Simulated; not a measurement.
# Sr2Ge4Cd4, PBE: a self-consistent calculation at fixed positions

Program: an electronic-structure code (development build), plane waves with its own PAW datasets. The cell is strained, with displaced atoms. It was generated, and needn't be a real material.

## Input

Lengths are in Å, energies in eV and positions fractional. Keys for the starting density, mixing and convergence are left out.

```yaml
crystal:
  lattice:
    - [-0.36519, 9.27413, 0.270054]
    - [4.403108, -0.182595, 0.077508]
    - [2.011417, 2.055046, -6.167753]
  atoms:
    - { symbol: Sr, position: [0.974002, 0.943666, 0.039055] }
    - { symbol: Sr, position: [0.509579, 0.025572, 0.003325] }
    - { symbol: Ge, position: [0.218864, 0.382982, 0.197484] }
    - { symbol: Ge, position: [0.663056, 0.379695, 0.233755] }
    - { symbol: Ge, position: [0.308024, 0.567882, 0.802242] }
    - { symbol: Ge, position: [0.824629, 0.634327, 0.769351] }
    - { symbol: Cd, position: [0.411565, 0.240904, 0.460871] }
    - { symbol: Cd, position: [0.867047, 0.211934, 0.489812] }
    - { symbol: Cd, position: [0.094184, 0.677696, 0.529224] }
    - { symbol: Cd, position: [0.598686, 0.69309, 0.487875] }
kpoints:
  mp_grid: { grid: [2, 4, 3], shift: [0.5, 0.0, 0.0] }
magnetization:
  spin_polarized: false
scf:
  occupations: { method: fermi_dirac }
  lower_state_search: "off"
hamiltonian:
  pseudopotentials: { kind: paw }
  xc: pbe
basis:
  ecutwfc: 420
```

## Result

- Free energy: -57287.4076 eV per cell, -5728.7408 eV per atom (its zero depends on the PAW datasets)
- Energy extrapolated to zero smearing: -57287.3547 eV per cell
- Valence electrons: 156
- k-points at the start of the run: 12
- Spin: not polarised

Electrons near each atom are the smooth valence density's integral over a sphere (radii in Å: Sr 1.40, Ge 1.40, Cd 1.40). The spheres may overlap, only waves up to 11 Å⁻¹ are summed, and the values aren't ionic charges.

| Atom | Electrons |
|---|---|
| Sr 1 | 8.01 |
| Sr 2 | 8.02 |
| Ge 3 | 12.81 |
| Ge 4 | 13.10 |
| Ge 5 | 12.79 |
| Ge 6 | 12.86 |
| Cd 7 | 18.90 |
| Cd 8 | 18.72 |
| Cd 9 | 18.72 |
| Cd 10 | 18.87 |

Long-wave Fourier components of the smooth valence density, as its integral over the cell times exp(-iG·r), in electrons:

| h k l | d, Å | Re | Im |
|---|---|---|---|
| 1 0 0 | 8.839 | -6.24 | 4.22 |
| 0 0 1 | 6.263 | -44.4 | -5.74 |
| 1 0 1 | 6.022 | 2.17 | 2.35 |
| 1 0 -1 | 4.517 | 1.13 | -17.7 |
| 2 0 0 | 4.419 | -1.67 | 3.99 |
| 2 0 1 | 4.254 | -35.8 | 0.11 |
| 0 1 0 | 4.192 | -30.4 | -3.22 |
| 0 1 1 | 4.096 | -21.7 | -1.66 |
| 1 -1 0 | 4.050 | 4.84 | -2.39 |
| 1 1 1 | 3.769 | -6.14 | -1.56 |
| 1 -1 -1 | 3.667 | 6.04 | 7.39 |
| 1 1 0 | 3.570 | 1.15 | 17.6 |
| 2 -1 0 | 3.322 | -5.78 | 6.45 |
| 1 0 2 | 3.273 | -2.51 | -10.1 |

This state isn't known to be the ground state.
